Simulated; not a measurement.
# TbAgCs2F6, PBE +U: a self-consistent calculation at fixed positions

Program: an electronic-structure code (development build), plane waves with its own PAW datasets. The cell is a known structure type with other elements put in, at an estimated volume. It was generated, and needn't be a real material.

## Input

Lengths are in Å, energies in eV and positions fractional. Keys for the starting density, mixing and convergence are left out.

```yaml
crystal:
  lattice:
    - [0.0, 4.53206251, 4.53206251]
    - [4.53206251, 0.0, 4.53206251]
    - [4.53206251, 4.53206251, 0.0]
  atoms:
    - { symbol: Tb, position: [0.0, 0.0, 0.0], spin: 6.0 }
    - { symbol: Ag, position: [0.5, 0.5, 0.5] }
    - { symbol: Cs, position: [0.25, 0.25, 0.25] }
    - { symbol: Cs, position: [0.75, 0.75, 0.75] }
    - { symbol: F, position: [0.757057355, 0.242942645, 0.242942645] }
    - { symbol: F, position: [0.242942645, 0.757057355, 0.757057355] }
    - { symbol: F, position: [0.242942645, 0.757057355, 0.242942645] }
    - { symbol: F, position: [0.757057355, 0.242942645, 0.757057355] }
    - { symbol: F, position: [0.242942645, 0.242942645, 0.757057355] }
    - { symbol: F, position: [0.757057355, 0.757057355, 0.242942645] }
kpoints:
  mp_grid: { grid: [4, 4, 4], shift: [0.0, 0.0, 0.0] }
magnetization:
  spin_polarized: true
scf:
  occupations: { method: fermi_dirac }
hamiltonian:
  pseudopotentials: { kind: paw }
  xc: pbe
  hubbard:
    projectors: all-electron-ortho-atomic
    sites: [{ species: Tb, l: f, u_eff: 6.63 }]
basis:
  ecutwfc: 420
```

## Result

- Free energy: -33737.7707 eV per cell, -3373.7771 eV per atom (its zero depends on the PAW datasets)
- Energy extrapolated to zero smearing: -33737.7707 eV per cell
- Valence electrons: 98
- k-points at the start of the run: 8
- Spin: collinear
- Total spin moment of the cell: about 6.0 μB

Electrons near each atom are the smooth valence density's integral over a sphere (radii in Å: Tb 1.40, Ag 1.40, Cs 1.40, F 0.96). The spheres may overlap, only waves up to 11 Å⁻¹ are summed, and the values aren't ionic charges. The spin moments are the program's own, from other spheres that don't overlap.

| Atom | Electrons | Spin moment, μB |
|---|---|---|
| Tb 1 | 16.89 | 5.86 |
| Ag 2 | 17.96 | 0.00 |
| Cs 3 | 6.70 | 0.00 |
| Cs 4 | 6.70 | 0.00 |
| F 5 | 6.71 | 0.00 |
| F 6 | 6.71 | 0.00 |
| F 7 | 6.71 | 0.00 |
| F 8 | 6.71 | 0.00 |
| F 9 | 6.71 | 0.00 |
| F 10 | 6.71 | 0.00 |

Eigenvalues of the Hubbard occupation matrices (spin up; spin down):

- Tb 1 4f: 1.00 1.00 1.00 1.00 1.00 1.00 1.00; 0.01 0.01 0.01 0.02 0.02 0.02 1.00

Long-wave Fourier components of the smooth valence density, as its integral over the cell times exp(-iG·r), in electrons:

| h k l | d, Å | Re | Im |
|---|---|---|---|
| 0 0 1 | 5.233 | 0.76 | 0.00 |
| 0 1 0 | 5.233 | 0.76 | 0.00 |
| 1 0 0 | 5.233 | 0.76 | 0.00 |
| 1 1 1 | 5.233 | 0.76 | 0.00 |
| 0 1 1 | 4.532 | 32.4 | 0.00 |
| 1 0 1 | 4.532 | 32.4 | 0.00 |
| 1 1 0 | 4.532 | 32.4 | 0.00 |
| 0 1 -1 | 3.205 | 20.8 | 0.00 |
| 1 0 -1 | 3.205 | 20.8 | 0.00 |
| 1 1 2 | 3.205 | 20.8 | 0.00 |
| 1 2 1 | 3.205 | 20.8 | 0.00 |
| 1 -1 0 | 3.205 | 20.8 | 0.00 |
| 2 1 1 | 3.205 | 20.8 | 0.00 |
| 0 1 2 | 2.733 | -1.62 | 0.00 |

This state isn't known to be the ground state. An open f shell has many self-consistent states, and a run often ends in a higher one.
